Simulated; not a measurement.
# KYbSe2, PBE: a self-consistent calculation at fixed positions

Program: an electronic-structure code (development build), plane waves with its own PAW datasets. The cell is strained, with displaced atoms. It was generated, and needn't be a real material.

## Input

Lengths are in Å, energies in eV and positions fractional. Keys for the starting density, mixing and convergence are left out.

```yaml
crystal:
  lattice:
    - [1.97921, 3.514088, 0.01668]
    - [-2.203293, 3.643462, 0.020826]
    - [-2.136227, 1.29746, 7.536892]
  atoms:
    - { symbol: K, position: [0.478916, 0.041292, 0.505448] }
    - { symbol: Yb, position: [0.975004, 0.909256, 0.983183] }
    - { symbol: Se, position: [0.289155, 0.454454, 0.819951] }
    - { symbol: Se, position: [0.731493, 0.572664, 0.222939] }
kpoints:
  mp_grid: { grid: [5, 5, 3], shift: [0.5, 0.0, 0.0] }
magnetization:
  spin_polarized: false
scf:
  occupations: { method: fermi_dirac }
  lower_state_search: "off"
hamiltonian:
  pseudopotentials: { kind: paw }
  xc: pbe
basis:
  ecutwfc: 420
```

## Result

- Free energy: -26275.8419 eV per cell, -6568.9605 eV per atom (its zero depends on the PAW datasets)
- Energy extrapolated to zero smearing: -26275.7250 eV per cell
- Valence electrons: 65
- k-points at the start of the run: 38
- Spin: not polarised

Electrons near each atom are the smooth valence density's integral over a sphere (radii in Å: K 1.40, Yb 1.40, Se 1.40). The spheres may overlap, only waves up to 11 Å⁻¹ are summed, and the values aren't ionic charges.

| Atom | Electrons |
|---|---|
| K 1 | 7.86 |
| Yb 2 | 22.23 |
| Se 3 | 15.27 |
| Se 4 | 15.09 |

Long-wave Fourier components of the smooth valence density, as the integral over the cell of the density times exp(-iG·r), in electrons:

| h k l | d, Å | Re | Im |
|---|---|---|---|
| 0 0 1 | 7.528 | 23.1 | 1.36 |
| 0 0 2 | 3.764 | 4.22 | 8.91 |
| 0 1 1 | 3.663 | 10.1 | 12.7 |
| 1 1 0 | 3.524 | 3.07 | 13.4 |
| 0 1 0 | 3.516 | -1.83 | 10.1 |
| 1 0 0 | 3.472 | 7.52 | 2.28 |
| 1 1 1 | 3.417 | -5.22 | 18.8 |
| 1 0 -1 | 3.350 | -0.35 | 0.20 |
| 0 1 2 | 3.109 | 37.2 | 2.51 |
| 1 1 -1 | 3.005 | 37.6 | 8.81 |
| 1 0 1 | 2.987 | 39.7 | 0.89 |
| 0 1 -1 | 2.856 | -3.72 | 7.62 |
| 1 1 2 | 2.817 | -3.15 | 17.2 |
| 1 0 -2 | 2.767 | 2.52 | -3.50 |

This state isn't known to be the ground state.
